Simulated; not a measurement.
# Sn2Se8Cu4Hg2, PBE: a self-consistent calculation at fixed positions

Program: an electronic-structure code (development build), plane waves with its own PAW datasets. The cell is a slab in vacuum. It was generated, and needn't be a real material.

## Input

Lengths are in Å, energies in eV and positions fractional. Keys for the starting density, mixing and convergence are left out.

```yaml
crystal:
  lattice:
    - [6.040332, 0.0, 0.0]
    - [3.063317, 6.616858, 0.0]
    - [0.0, 0.0, 27.06694414]
  atoms:
    - { symbol: Sn, position: [0.402411, 0.105121, 0.33683944] }
    - { symbol: Sn, position: [0.289943, 0.468515, 0.54612699] }
    - { symbol: Se, position: [0.441064, 0.766618, 0.31403619] }
    - { symbol: Se, position: [0.197711, 0.136978, 0.51613921] }
    - { symbol: Se, position: [0.073944, 0.357767, 0.35240412] }
    - { symbol: Se, position: [0.874575, 0.800748, 0.55545166] }
    - { symbol: Se, position: [0.773365, 0.926491, 0.41310636] }
    - { symbol: Se, position: [0.612358, 0.363104, 0.61751914] }
    - { symbol: Se, position: [0.441231, 0.600973, 0.46467932] }
    - { symbol: Se, position: [0.237663, 0.009611, 0.66028043] }
    - { symbol: Cu, position: [0.162261, 0.671147, 0.39482951] }
    - { symbol: Cu, position: [0.964241, 0.10841, 0.58970227] }
    - { symbol: Cu, position: [0.589716, 0.884038, 0.48138724] }
    - { symbol: Cu, position: [0.350336, 0.271313, 0.68596381] }
    - { symbol: Hg, position: [0.836754, 0.31285, 0.43289146] }
    - { symbol: Hg, position: [0.630856, 0.723029, 0.63943856] }
kpoints:
  mp_grid: { grid: [4, 3, 1], shift: [0.0, 0.0, 0.0] }
magnetization:
  spin_polarized: false
scf:
  occupations: { method: fermi_dirac }
  lower_state_search: "off"
hamiltonian:
  pseudopotentials: { kind: paw }
  xc: pbe
efield:
  axis: 3
  dipole_correction: true
basis:
  ecutwfc: 420
```

## Result

- Free energy: -109926.7426 eV per cell, -6870.4214 eV per atom (its zero depends on the PAW datasets)
- Energy extrapolated to zero smearing: -109926.6621 eV per cell
- Valence electrons: 272
- k-points at the start of the run: 7
- Spin: not polarised

Electrons near each atom are the smooth valence density's integral over a sphere (radii in Å: Sn 1.40, Se 1.40, Cu 1.40, Hg 1.40). The spheres may overlap, only waves up to 11 Å⁻¹ are summed, and the values aren't ionic charges.

| Atom | Electrons |
|---|---|
| Sn 1 | 12.54 |
| Sn 2 | 12.11 |
| Se 3 | 14.88 |
| Se 4 | 14.92 |
| Se 5 | 15.31 |
| Se 6 | 14.91 |
| Se 7 | 15.01 |
| Se 8 | 15.03 |
| Se 9 | 15.02 |
| Se 10 | 15.04 |
| Cu 11 | 18.28 |
| Cu 12 | 18.53 |
| Cu 13 | 18.54 |
| Cu 14 | 18.13 |
| Hg 15 | 18.48 |
| Hg 16 | 18.54 |

Long-wave Fourier components of the smooth valence density, as its integral over the cell times exp(-iG·r), in electrons:

| h k l | d, Å | Re | Im |
|---|---|---|---|
| 0 0 1 | 27.067 | -204 | 4.98 |
| 0 0 2 | 13.534 | 60.5 | -3.96 |
| 0 0 3 | 9.022 | 44.4 | -3.86 |
| 0 0 4 | 6.767 | -52.5 | 12.9 |
| 0 1 0 | 6.617 | 17.2 | -0.65 |
| 0 1 1 | 6.428 | 9.38 | 3.98 |
| 0 1 -1 | 6.428 | -33.6 | -12.2 |
| 0 1 2 | 5.944 | -17.3 | 0.04 |
| 0 1 -2 | 5.944 | 22.9 | 25.6 |
| 1 1 0 | 5.508 | -15.8 | -20.4 |
| 1 0 0 | 5.481 | -20.4 | -17.0 |
| 0 0 5 | 5.413 | 4.35 | -15.9 |
| 1 1 1 | 5.398 | 4.39 | 14.0 |
| 1 1 -1 | 5.398 | 3.85 | 5.94 |

This state isn't known to be the ground state.
